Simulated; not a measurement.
# GdPd2V3, PBE +U with spin-orbit coupling: a self-consistent calculation at fixed positions

Program: an electronic-structure code (development build), plane waves with its own PAW datasets. The cell is a known structure type with other elements put in, at an estimated volume. It was generated, and needn't be a real material.

## Input

Lengths are in Å, energies in eV and positions fractional. Keys for the starting density, mixing and convergence are left out.

```yaml
crystal:
  lattice:
    - [5.276386, 0.0, 0.0]
    - [-2.638193, 4.569489, 0.0]
    - [0.0, 0.0, 4.103867]
  atoms:
    - { symbol: Gd, position: [0.0, 0.0, 0.0], spin: 7, spin_axis: [0.0, 0.0, 1.0] }
    - { symbol: Pd, position: [0.3333, 0.6667, 0.0], spin: -1, spin_axis: [0.0, 0.0, 1.0] }
    - { symbol: Pd, position: [0.6666, 0.3333, 0.0], spin: 1, spin_axis: [0.0, 0.0, 1.0] }
    - { symbol: V, position: [0.5, 0.0, 0.5], spin: -2, spin_axis: [0.0, 0.0, 1.0] }
    - { symbol: V, position: [0.5, 0.5, 0.5], spin: 2, spin_axis: [0.0, 0.0, 1.0] }
    - { symbol: V, position: [0.0, 0.5, 0.5], spin: -2, spin_axis: [0.0, 0.0, 1.0] }
kpoints:
  mp_grid: { grid: [4, 4, 5], shift: [0.0, 0.0, 0.5] }
magnetization:
  noncollinear: true
  spin_orbit: true
scf:
  occupations: { method: fermi_dirac }
hamiltonian:
  pseudopotentials: { kind: paw_fr }
  xc: pbe
  hubbard:
    projectors: all-electron-ortho-atomic
    sites:
      - { species: Gd, l: f, u_eff: 6.42 }
      - { species: Pd, l: d, u_eff: 2.42 }
      - { species: V, l: d, u_eff: 4.9 }
basis:
  ecutwfc: 420
```

## Result

- Free energy: -32017.0298 eV per cell, -5336.1716 eV per atom (its zero depends on the PAW datasets)
- Energy extrapolated to zero smearing: -32016.9831 eV per cell
- Valence electrons: 93
- k-points at the start of the run: 48
- Spin: spinor wavefunctions
- Total spin moment of the cell: about (0.0, 0.0, 4.1) μB

Electrons near each atom are the smooth valence density's integral over a sphere (radii in Å: Gd 1.40, Pd 1.40, V 1.40). The spheres may overlap, only waves up to 11 Å⁻¹ are summed, and the values aren't ionic charges. The spin moments are the program's own, under a smooth weight round each atom that overlaps its neighbours', so an atom can show some of a neighbour's spin and they needn't add up to the total.

| Atom | Electrons | Spin moment (x, y, z), μB |
|---|---|---|
| Gd 1 | 15.73 | 0.00, 0.00, 6.78 |
| Pd 2 | 17.76 | 0.00, 0.00, -0.05 |
| Pd 3 | 17.76 | 0.00, 0.00, -0.05 |
| V 4 | 12.43 | 0.00, 0.00, -2.51 |
| V 5 | 12.45 | 0.00, 0.00, 2.50 |
| V 6 | 12.43 | 0.00, 0.00, -2.55 |

Eigenvalues of the Hubbard occupation matrices (spin and orbital together):

- Gd 1 4f: 0.00 0.00 0.00 0.00 0.00 0.00 0.01 1.00 1.00 1.00 1.00 1.00 1.00 1.00
- Pd 2 4d: 0.92 0.93 0.94 0.94 0.94 0.95 0.95 0.96 0.96 0.96
- Pd 3 4d: 0.92 0.93 0.94 0.94 0.94 0.95 0.95 0.96 0.96 0.96
- V 4 3d: 0.04 0.04 0.06 0.09 0.10 0.11 0.80 0.83 0.90 0.92
- V 5 3d: 0.04 0.05 0.06 0.07 0.10 0.13 0.79 0.87 0.91 0.92
- V 6 3d: 0.04 0.04 0.06 0.07 0.09 0.10 0.79 0.87 0.89 0.92

Long-wave Fourier components of the smooth valence density, as its integral over the cell times exp(-iG·r), in electrons:

| h k l | d, Å | Re | Im |
|---|---|---|---|
| 0 1 0 | 4.569 | -11.6 | 0.00 |
| 1 0 0 | 4.569 | -11.7 | 0.00 |
| 1 -1 0 | 4.569 | -11.6 | 0.00 |
| 0 0 1 | 4.104 | 11.1 | 0.00 |
| 0 1 1 | 3.053 | 7.23 | 0.00 |
| 0 1 -1 | 3.053 | 7.23 | 0.00 |
| 1 0 1 | 3.053 | 7.19 | 0.00 |
| 1 0 -1 | 3.053 | 7.19 | 0.00 |
| 1 -1 1 | 3.053 | 7.14 | 0.00 |
| 1 -1 -1 | 3.053 | 7.14 | 0.00 |
| 1 1 0 | 2.638 | 22.4 | 0.01 |
| 1 -2 0 | 2.638 | 22.5 | 0.01 |
| 2 -1 0 | 2.638 | 22.5 | 0.01 |
| 0 2 0 | 2.285 | 19.1 | 0.00 |

This state isn't known to be the ground state.
